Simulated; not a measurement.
# FeF6Rb2Na, a composed functional: a self-consistent calculation at fixed positions

Program: an electronic-structure code (development build), plane waves with its own PAW datasets. The cell is strained, with displaced atoms. It was generated, and needn't be a real material.

## Input

Lengths are in Å, energies in eV and positions fractional. Keys for the starting density, mixing and convergence are left out.

```yaml
crystal:
  lattice:
    - [0.015664, 4.2008, 4.242268]
    - [4.183325, 0.018709, 4.239223]
    - [4.223043, 4.237474, -0.021009]
  atoms:
    - { symbol: Fe, position: [0.995523, 0.998317, 0.008439] }
    - { symbol: F, position: [0.789689, 0.215531, 0.234936] }
    - { symbol: F, position: [0.225276, 0.77909, 0.23977] }
    - { symbol: F, position: [0.208264, 0.784395, 0.769305] }
    - { symbol: F, position: [0.784589, 0.220424, 0.772219] }
    - { symbol: F, position: [0.227058, 0.231569, 0.754675] }
    - { symbol: F, position: [0.79115, 0.769165, 0.217711] }
    - { symbol: Rb, position: [0.262796, 0.248107, 0.248788] }
    - { symbol: Rb, position: [0.748035, 0.74493, 0.76977] }
    - { symbol: Na, position: [0.505733, 0.527972, 0.485714] }
kpoints:
  mp_grid: { grid: [4, 4, 4], shift: [0.5, 0.5, 0.5] }
magnetization:
  spin_polarized: false
scf:
  occupations: { method: fermi_dirac, width: 0.0123 }
  lower_state_search: "off"
hamiltonian:
  pseudopotentials: { kind: paw }
  xc: { exchange: rpw86, correlation: vwn5 }
basis:
  ecutwfc: 420
```

## Result

- Free energy: -17691.5556 eV per cell, -1769.1556 eV per atom (its zero depends on the PAW datasets)
- Energy extrapolated to zero smearing: -17691.5446 eV per cell
- Valence electrons: 85
- k-points at the start of the run: 32
- Spin: not polarised

Electrons near each atom are the smooth valence density's integral over a sphere (radii in Å: Fe 1.40, F 0.96, Rb 1.40, Na 1.40). The spheres may overlap, only waves up to 11 Å⁻¹ are summed, and the values aren't ionic charges.

| Atom | Electrons |
|---|---|
| Fe 1 | 16.61 |
| F 2 | 6.73 |
| F 3 | 6.72 |
| F 4 | 6.73 |
| F 5 | 6.73 |
| F 6 | 6.70 |
| F 7 | 6.75 |
| Rb 8 | 7.47 |
| Rb 9 | 7.47 |
| Na 10 | 8.39 |

Long-wave Fourier components of the smooth valence density, as its integral over the cell times exp(-iG·r), in electrons:

| h k l | d, Å | Re | Im |
|---|---|---|---|
| 0 0 1 | 4.909 | 10.9 | -1.36 |
| 1 1 1 | 4.877 | 10.6 | 0.69 |
| 1 0 0 | 4.852 | 13.5 | 0.42 |
| 0 1 0 | 4.847 | 12.5 | 1.47 |
| 1 1 0 | 4.251 | 21.8 | -0.49 |
| 1 0 1 | 4.210 | 21.7 | 2.27 |
| 0 1 1 | 4.195 | 21.9 | 0.00 |
| 0 1 -1 | 2.998 | 15.6 | 0.32 |
| 1 0 -1 | 2.994 | 16.4 | 1.66 |
| 1 1 2 | 2.991 | 15.4 | 0.57 |
| 2 1 1 | 2.985 | 16.2 | -0.41 |
| 1 2 1 | 2.978 | 15.7 | -3.31 |
| 1 -1 0 | 2.952 | 16.8 | 0.34 |
| 1 1 -1 | 2.568 | 1.74 | 3.41 |

This state isn't known to be the ground state.
